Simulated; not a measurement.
# ZrP, r2SCAN: a self-consistent calculation at fixed positions

Program: an electronic-structure code (development build), plane waves with its own PAW datasets. The cell is a known structure type with other elements put in, at an estimated volume. It was generated, and needn't be a real material.

## Input

Lengths are in Å, energies in eV and positions fractional. Keys for the starting density, mixing and convergence are left out.

```yaml
crystal:
  lattice:
    - [0.0, 2.606866, 2.606866]
    - [2.606866, 0.0, 2.606866]
    - [2.606866, 2.606866, 0.0]
  atoms:
    - { symbol: Zr, position: [0.0, 0.0, 0.0] }
    - { symbol: P, position: [0.5, 0.5, 0.5] }
kpoints:
  mp_grid: { grid: [6, 6, 6], shift: [0.0, 0.0, 0.0] }
magnetization:
  spin_polarized: false
scf:
  occupations: { method: tetrahedron }
  lower_state_search: "off"
hamiltonian:
  pseudopotentials: { kind: paw }
  xc: r2scan
basis:
  ecutwfc: 500
```

## Result

- Free energy: -4957.2165 eV per cell, -2478.6082 eV per atom (its zero depends on the PAW datasets)
- Valence electrons: 17
- k-points at the start of the run: 16
- Spin: not polarised

Electrons near each atom are the smooth valence density's integral over a sphere (radii in Å: Zr 1.40, P 1.39). The spheres may overlap, only waves up to 11 Å⁻¹ are summed, and the values aren't ionic charges.

| Atom | Electrons |
|---|---|
| Zr 1 | 10.15 |
| P 2 | 5.00 |

Long-wave Fourier components of the smooth valence density, as its integral over the cell times exp(-iG·r), in electrons:

| h k l | d, Å | Re | Im |
|---|---|---|---|
| 0 0 1 | 3.010 | 4.05 | 0.00 |
| 0 1 0 | 3.010 | 4.05 | 0.00 |
| 1 0 0 | 3.010 | 4.05 | 0.00 |
| 1 1 1 | 3.010 | 4.05 | 0.00 |
| 0 1 1 | 2.607 | 6.17 | 0.00 |
| 1 0 1 | 2.607 | 6.17 | 0.00 |
| 1 1 0 | 2.607 | 6.17 | 0.00 |
| 1 2 1 | 1.843 | 2.72 | 0.00 |
| 2 1 1 | 1.843 | 2.72 | 0.00 |
| 0 1 -1 | 1.843 | 2.72 | 0.00 |
| 1 0 -1 | 1.843 | 2.72 | 0.00 |
| 1 1 2 | 1.843 | 2.72 | 0.00 |
| 1 -1 0 | 1.843 | 2.72 | 0.00 |
| 0 1 2 | 1.572 | 1.90 | 0.00 |

This state isn't known to be the ground state.
